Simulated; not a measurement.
# Li2PbSiS4, a composed functional: a self-consistent calculation at fixed positions

Program: an electronic-structure code (development build), plane waves with its own PAW datasets. The cell is disordered. It was generated, and needn't be a real material.

## Input

Lengths are in Å, energies in eV and positions fractional. Keys for the starting density, mixing and convergence are left out.

```yaml
crystal:
  lattice:
    - [5.270073, -0.620081, -1.053233]
    - [-0.50834, 5.773373, -0.174754]
    - [0.655873, -0.084877, 5.43173]
  atoms:
    - { symbol: Li, position: [0.786673, 0.214864, 0.946338] }
    - { symbol: Li, position: [0.33011, 0.411038, 0.985875] }
    - { symbol: Pb, position: [0.849728, 0.934377, 0.471721] }
    - { symbol: Si, position: [0.359077, 0.043767, 0.300422] }
    - { symbol: S, position: [0.723124, 0.424133, 0.400792] }
    - { symbol: S, position: [0.208924, 0.602011, 0.427717] }
    - { symbol: S, position: [0.774934, 0.733834, 0.948121] }
    - { symbol: S, position: [0.323836, 0.920403, 0.798283] }
kpoints:
  mp_grid: { grid: [4, 3, 4], shift: [0.0, 0.0, 0.5] }
magnetization:
  spin_polarized: false
scf:
  occupations: { method: fermi_dirac }
  lower_state_search: "off"
hamiltonian:
  pseudopotentials: { kind: paw }
  xc:
    exchange: { pbe: { weight: 1.0, kappa: 1.221, mu: 0.1909 } }
    correlation: pbesol
basis:
  ecutwfc: 420
```

## Result

- Free energy: -16530.5174 eV per cell, -2066.3147 eV per atom (its zero depends on the PAW datasets)
- Energy extrapolated to zero smearing: -16530.4384 eV per cell
- Valence electrons: 48
- k-points at the start of the run: 24
- Spin: not polarised

Electrons near each atom are the smooth valence density's integral over a sphere (radii in Å: Li 1.40, Pb 1.40, Si 1.40, S 1.32). The spheres may overlap, only waves up to 11 Å⁻¹ are summed, and the values aren't ionic charges.

| Atom | Electrons |
|---|---|
| Li 1 | 2.42 |
| Li 2 | 2.39 |
| Pb 3 | 11.94 |
| Si 4 | 2.85 |
| S 5 | 5.12 |
| S 6 | 5.08 |
| S 7 | 5.10 |
| S 8 | 5.09 |

Long-wave Fourier components of the smooth valence density, as its integral over the cell times exp(-iG·r), in electrons:

| h k l | d, Å | Re | Im |
|---|---|---|---|
| 0 1 0 | 5.674 | 7.14 | 8.01 |
| 0 0 1 | 5.442 | -9.35 | -2.33 |
| 1 0 0 | 5.287 | 3.22 | 7.81 |
| 1 -1 0 | 4.320 | 3.99 | 0.34 |
| 0 1 -1 | 4.077 | -2.24 | -6.10 |
| 1 0 -1 | 3.970 | -8.01 | -2.85 |
| 0 1 1 | 3.794 | -6.18 | 0.12 |
| 1 0 1 | 3.637 | -3.70 | -5.31 |
| 1 1 0 | 3.534 | 2.58 | 6.94 |
| 1 -1 -1 | 3.411 | -2.20 | -1.77 |
| 1 -1 1 | 3.357 | -1.39 | -3.79 |
| 1 1 -1 | 3.114 | -7.54 | -5.43 |
| 0 2 0 | 2.837 | 5.76 | 6.63 |
| 1 1 1 | 2.833 | -1.18 | -6.82 |

This state isn't known to be the ground state.
